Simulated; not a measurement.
# I2O2Cl2Na3Ru3, r2SCAN: a self-consistent calculation at fixed positions

Program: an electronic-structure code (development build), plane waves with its own PAW datasets. The cell is a stack of two films. It was generated, and needn't be a real material.

## Input

Lengths are in Å, energies in eV and positions fractional. Keys for the starting density, mixing and convergence are left out.

```yaml
crystal:
  lattice:
    - [3.797626, 0.012242, 0.015725]
    - [0.01073, 3.370607, 0.008255]
    - [0.07666, 0.045917, 19.045983]
  atoms:
    - { symbol: I, position: [0.823082, 0.01474, 0.18077] }
    - { symbol: I, position: [0.384929, 0.546155, 0.043601] }
    - { symbol: O, position: [0.885512, 0.535095, 0.107882] }
    - { symbol: O, position: [0.397384, 0.074387, 0.124599] }
    - { symbol: Cl, position: [0.805543, 0.543805, 0.279801] }
    - { symbol: Cl, position: [0.38263, 0.062659, 0.437811] }
    - { symbol: Na, position: [0.94451, 0.043826, 0.624628] }
    - { symbol: Na, position: [0.912623, 0.066763, 0.779802] }
    - { symbol: Na, position: [0.907888, 0.158308, 0.938592] }
    - { symbol: Ru, position: [0.434636, 0.554975, 0.551861] }
    - { symbol: Ru, position: [0.348249, 0.603239, 0.700778] }
    - { symbol: Ru, position: [0.347849, 0.64633, 0.859256] }
kpoints:
  mp_grid: { grid: [5, 5, 1], shift: [0.0, 0.0, 0.5] }
magnetization:
  spin_polarized: false
scf:
  occupations: { method: fermi_dirac, width: 0.0666 }
  lower_state_search: "off"
hamiltonian:
  pseudopotentials: { kind: paw }
  xc: r2scan
basis:
  ecutwfc: 500
```

## Result

- Free energy: -40479.8056 eV per cell, -3373.3171 eV per atom (its zero depends on the PAW datasets)
- Energy extrapolated to zero smearing: -40479.7062 eV per cell
- Valence electrons: 135
- k-points at the start of the run: 13
- Spin: not polarised

Electrons near each atom are the smooth valence density's integral over a sphere (radii in Å: I 1.40, O 0.95, Cl 1.28, Na 1.40, Ru 1.40). The spheres may overlap, only waves up to 11 Å⁻¹ are summed, and the values aren't ionic charges.

| Atom | Electrons |
|---|---|
| I 1 | 15.22 |
| I 2 | 15.13 |
| O 3 | 5.69 |
| O 4 | 5.74 |
| Cl 5 | 6.23 |
| Cl 6 | 6.07 |
| Na 7 | 8.59 |
| Na 8 | 8.56 |
| Na 9 | 8.45 |
| Ru 10 | 14.57 |
| Ru 11 | 14.75 |
| Ru 12 | 14.76 |

Long-wave Fourier components of the smooth valence density, as its integral over the cell times exp(-iG·r), in electrons:

| h k l | d, Å | Re | Im |
|---|---|---|---|
| 0 0 1 | 19.045 | 18.2 | 13.7 |
| 0 0 2 | 9.523 | -1.84 | -27.4 |
| 0 0 3 | 6.348 | -13.9 | -0.29 |
| 0 0 4 | 4.761 | -8.58 | -2.13 |
| 0 0 5 | 3.809 | -3.57 | -0.66 |
| 1 0 0 | 3.797 | -10.5 | -9.09 |
| 1 0 1 | 3.730 | 26.9 | -0.60 |
| 1 0 -1 | 3.718 | -14.7 | 6.71 |
| 1 0 2 | 3.537 | -12.3 | -10.4 |
| 1 0 -2 | 3.518 | -19.8 | -15.5 |
| 0 1 0 | 3.370 | -8.19 | 8.43 |
| 0 1 1 | 3.322 | -8.87 | -9.80 |
| 0 1 -1 | 3.316 | 6.64 | 6.83 |
| 1 0 3 | 3.271 | -9.94 | 1.97 |

This state isn't known to be the ground state.
